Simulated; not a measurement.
# Sr2Mg2Se8, a composed functional: a self-consistent calculation at fixed positions

Program: an electronic-structure code (development build), plane waves with its own PAW datasets. The cell is a known structure type with other elements put in, at an estimated volume. It was generated, and needn't be a real material.

## Input

Lengths are in Å, energies in eV and positions fractional. Keys for the starting density, mixing and convergence are left out.

```yaml
crystal:
  lattice:
    - [4.672156, 0.0, 0.0]
    - [2.336078, -8.596672, 0.0]
    - [0.0, 0.0, -6.690784]
  atoms:
    - { symbol: Sr, position: [0.34183, 0.31634, 0.95382] }
    - { symbol: Sr, position: [0.65817, 0.68366, 0.45382] }
    - { symbol: Mg, position: [0.9165, 0.167, 0.4052] }
    - { symbol: Mg, position: [0.0835, 0.833, 0.9052] }
    - { symbol: Se, position: [0.8398, 0.3204, 0.687] }
    - { symbol: Se, position: [0.1602, 0.6796, 0.187] }
    - { symbol: Se, position: [0.0327, 0.9346, 0.5709] }
    - { symbol: Se, position: [0.9673, 0.0654, 0.0709] }
    - { symbol: Se, position: [0.7999, 0.4002, 0.2131] }
    - { symbol: Se, position: [0.2001, 0.5998, 0.7131] }
    - { symbol: Se, position: [0.4157, 0.1686, 0.387] }
    - { symbol: Se, position: [0.5843, 0.8314, 0.887] }
kpoints:
  mp_grid: { grid: [4, 2, 3], shift: [0.5, 0.0, 0.0] }
magnetization:
  spin_polarized: false
scf:
  occupations: { method: cold, width: 0.0243 }
  lower_state_search: "off"
hamiltonian:
  pseudopotentials: { kind: paw }
  xc: { exchange: { rpw86: 0.74, b88: 0.26 }, correlation: pbe }
basis:
  ecutwfc: 420
```

## Result

- Free energy: -54990.9736 eV per cell, -4582.5811 eV per atom (its zero depends on the PAW datasets)
- Energy extrapolated to zero smearing: -54990.9742 eV per cell
- Valence electrons: 168
- k-points at the start of the run: 8
- Spin: not polarised

Electrons near each atom are the smooth valence density's integral over a sphere (radii in Å: Sr 1.40, Mg 1.40, Se 1.40). The spheres may overlap, only waves up to 11 Å⁻¹ are summed, and the values aren't ionic charges.

| Atom | Electrons |
|---|---|
| Sr 1 | 8.12 |
| Sr 2 | 8.12 |
| Mg 3 | 10.04 |
| Mg 4 | 10.04 |
| Se 5 | 14.98 |
| Se 6 | 14.98 |
| Se 7 | 15.04 |
| Se 8 | 15.04 |
| Se 9 | 15.02 |
| Se 10 | 15.02 |
| Se 11 | 15.00 |
| Se 12 | 15.00 |

Long-wave Fourier components of the smooth valence density, as its integral over the cell times exp(-iG·r), in electrons:

| h k l | d, Å | Re | Im |
|---|---|---|---|
| 0 1 0 | 8.597 | 7.31 | 0.00 |
| 0 1 1 | 5.280 | -17.9 | 13.9 |
| 0 1 -1 | 5.280 | 17.9 | 13.9 |
| 1 0 0 | 4.509 | 32.6 | 0.00 |
| 1 1 0 | 4.509 | 32.6 | 0.00 |
| 0 2 0 | 4.298 | -21.1 | 0.00 |
| 1 0 1 | 3.739 | 4.79 | -4.38 |
| 1 0 -1 | 3.739 | -4.79 | -4.38 |
| 1 1 1 | 3.739 | -4.79 | 4.37 |
| 1 1 -1 | 3.739 | 4.79 | 4.37 |
| 1 2 0 | 3.621 | -12.4 | 0.00 |
| 1 -1 0 | 3.621 | -12.4 | 0.00 |
| 0 2 1 | 3.616 | -25.9 | 16.8 |
| 0 2 -1 | 3.616 | 25.9 | 16.8 |

This state isn't known to be the ground state.
